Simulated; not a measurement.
# Nd2B4Ru6, PBE: a self-consistent calculation at fixed positions

Program: an electronic-structure code (development build), plane waves with its own PAW datasets. The cell matches entry 4331428 of the Crystallography Open Database, at 1.036 times its volume per atom.

## Input

Lengths are in Å, energies in eV and positions fractional. Keys for the starting density, mixing and convergence are left out.

```yaml
crystal:
  lattice:
    - [5.60335262, 0.0, 0.0]
    - [-5.60335262, 9.70529409, 0.0]
    - [0.0, 0.0, 3.0455203]
  atoms:
    - { symbol: Nd, position: [0.0, 0.0, 0.0], spin: 3.0 }
    - { symbol: Nd, position: [0.0, 0.5, 0.0], spin: 3.0 }
    - { symbol: B, position: [0.3333, 0.33335, 0.0] }
    - { symbol: B, position: [0.3333, 0.83335, 0.0] }
    - { symbol: B, position: [0.6666, 0.16665, 0.0] }
    - { symbol: B, position: [0.6666, 0.66665, 0.0] }
    - { symbol: Ru, position: [0.5, 0.0, 0.5], spin: 2.0 }
    - { symbol: Ru, position: [0.5, 0.5, 0.5], spin: 2.0 }
    - { symbol: Ru, position: [0.5, 0.25, 0.5], spin: 2.0 }
    - { symbol: Ru, position: [0.5, 0.75, 0.5], spin: 2.0 }
    - { symbol: Ru, position: [0.0, 0.25, 0.5], spin: 2.0 }
    - { symbol: Ru, position: [0.0, 0.75, 0.5], spin: 2.0 }
kpoints:
  mp_grid: { grid: [4, 2, 6], shift: [0.0, 0.5, 0.0] }
magnetization:
  spin_polarized: true
scf:
  occupations: { method: fermi_dirac }
hamiltonian:
  pseudopotentials: { kind: paw }
  xc: pbe
basis:
  ecutwfc: 420
```

## Result

- Free energy: -50562.9291 eV per cell, -4213.5774 eV per atom (its zero depends on the PAW datasets)
- Energy extrapolated to zero smearing: -50562.6868 eV per cell
- Valence electrons: 136
- k-points at the start of the run: 24 (the crystal's symmetry wasn't imposed)
- Spin: collinear
- Total spin moment of the cell: about 5.3 μB

Electrons near each atom are the smooth valence density's integral over a sphere (radii in Å: Nd 1.40, B 1.15, Ru 1.40). The spheres may overlap, only waves up to 11 Å⁻¹ are summed, and the values aren't ionic charges. The spin moments are the program's own, from other spheres that don't overlap.

| Atom | Electrons | Spin moment, μB |
|---|---|---|
| Nd 1 | 11.65 | 3.15 |
| Nd 2 | 11.65 | 3.15 |
| B 3 | 3.05 | 0.01 |
| B 4 | 3.05 | 0.01 |
| B 5 | 3.05 | 0.01 |
| B 6 | 3.05 | 0.01 |
| Ru 7 | 15.39 | -0.19 |
| Ru 8 | 15.39 | -0.19 |
| Ru 9 | 15.39 | -0.20 |
| Ru 10 | 15.39 | -0.20 |
| Ru 11 | 15.39 | -0.20 |
| Ru 12 | 15.39 | -0.20 |

Long-wave Fourier components of the smooth valence density, as its integral over the cell times exp(-iG·r), in electrons:

| h k l | d, Å | Re | Im |
|---|---|---|---|
| 0 2 0 | 4.853 | -10.2 | 0.00 |
| 1 0 0 | 4.853 | -10.2 | 0.00 |
| 1 -2 0 | 4.853 | -10.2 | 0.00 |
| 0 0 1 | 3.046 | -39.6 | 0.00 |
| 1 2 0 | 2.802 | -1.57 | 0.00 |
| 1 -4 0 | 2.802 | -1.57 | 0.00 |
| 2 -2 0 | 2.802 | -1.57 | 0.00 |
| 0 2 1 | 2.580 | 25.0 | 0.00 |
| 0 2 -1 | 2.580 | 25.0 | 0.00 |
| 1 0 1 | 2.580 | 25.0 | 0.00 |
| 1 0 -1 | 2.580 | 25.0 | 0.00 |
| 1 -2 1 | 2.580 | 25.0 | 0.00 |
| 1 -2 -1 | 2.580 | 25.0 | 0.00 |
| 0 4 0 | 2.426 | 53.4 | 0.00 |

This state isn't known to be the ground state. An open f shell has many self-consistent states, and a run often ends in a higher one.
